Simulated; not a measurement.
# Cr2Cl4, a composed functional: a self-consistent calculation at fixed positions

Program: an electronic-structure code (development build), plane waves with its own PAW datasets. The cell is disordered. It was generated, and needn't be a real material.

## Input

Lengths are in Å, energies in eV and positions fractional. Keys for the starting density, mixing and convergence are left out.

```yaml
crystal:
  lattice:
    - [5.077337, -0.830024, 0.908003]
    - [0.419219, 5.509348, -0.054228]
    - [0.9299, 0.752007, 5.350677]
  atoms:
    - { symbol: Cr, position: [0.776415, 0.630505, 0.685562] }
    - { symbol: Cr, position: [0.204243, 0.212742, 0.459191] }
    - { symbol: Cl, position: [0.544884, 0.090252, 0.840204] }
    - { symbol: Cl, position: [0.113754, 0.716542, 0.031385] }
    - { symbol: Cl, position: [0.466786, 0.745376, 0.310938] }
    - { symbol: Cl, position: [0.951578, 0.229585, 0.032157] }
kpoints:
  mp_grid: { grid: [4, 4, 4], shift: [0.5, 0.5, 0.0] }
magnetization:
  spin_polarized: false
scf:
  occupations: { method: methfessel_paxton, width: 0.1192 }
  lower_state_search: "off"
hamiltonian:
  pseudopotentials: { kind: paw }
  xc: { exchange: { b88: 0.47, rpbe: 0.53 }, correlation: vwn5 }
basis:
  ecutwfc: 420
```

## Result

- Free energy: -11217.2658 eV per cell, -1869.5443 eV per atom (its zero depends on the PAW datasets)
- Energy extrapolated to zero smearing: -11217.2622 eV per cell
- Valence electrons: 56
- k-points at the start of the run: 32
- Spin: not polarised

Electrons near each atom are the smooth valence density's integral over a sphere (radii in Å: Cr 1.40, Cl 1.28). The spheres may overlap, only waves up to 11 Å⁻¹ are summed, and the values aren't ionic charges.

| Atom | Electrons |
|---|---|
| Cr 1 | 12.46 |
| Cr 2 | 12.46 |
| Cl 3 | 6.14 |
| Cl 4 | 6.14 |
| Cl 5 | 6.15 |
| Cl 6 | 6.14 |

Long-wave Fourier components of the smooth valence density, as the integral over the cell of the density times exp(-iG·r), in electrons:

| h k l | d, Å | Re | Im |
|---|---|---|---|
| 0 1 0 | 5.418 | -1.19 | -0.28 |
| 0 0 1 | 5.126 | -4.17 | 5.17 |
| 1 0 0 | 4.915 | 4.05 | -1.22 |
| 1 0 1 | 4.330 | -11.1 | 4.99 |
| 0 1 1 | 4.103 | -0.88 | 0.05 |
| 1 -1 0 | 3.920 | 7.12 | -2.70 |
| 0 1 -1 | 3.433 | 5.51 | 7.46 |
| 1 1 1 | 3.429 | 10.9 | 0.68 |
| 1 1 0 | 3.413 | -15.0 | -11.5 |
| 1 -1 1 | 3.339 | -5.18 | 3.07 |
| 1 0 -1 | 3.077 | 15.1 | 4.80 |
| 1 -1 -1 | 2.929 | -26.8 | 0.63 |
| 0 2 0 | 2.709 | -15.8 | -17.5 |
| 1 0 2 | 2.660 | 18.5 | -20.2 |

This state isn't known to be the ground state. Spin polarisation was switched off, and a magnetic state may lie much lower.
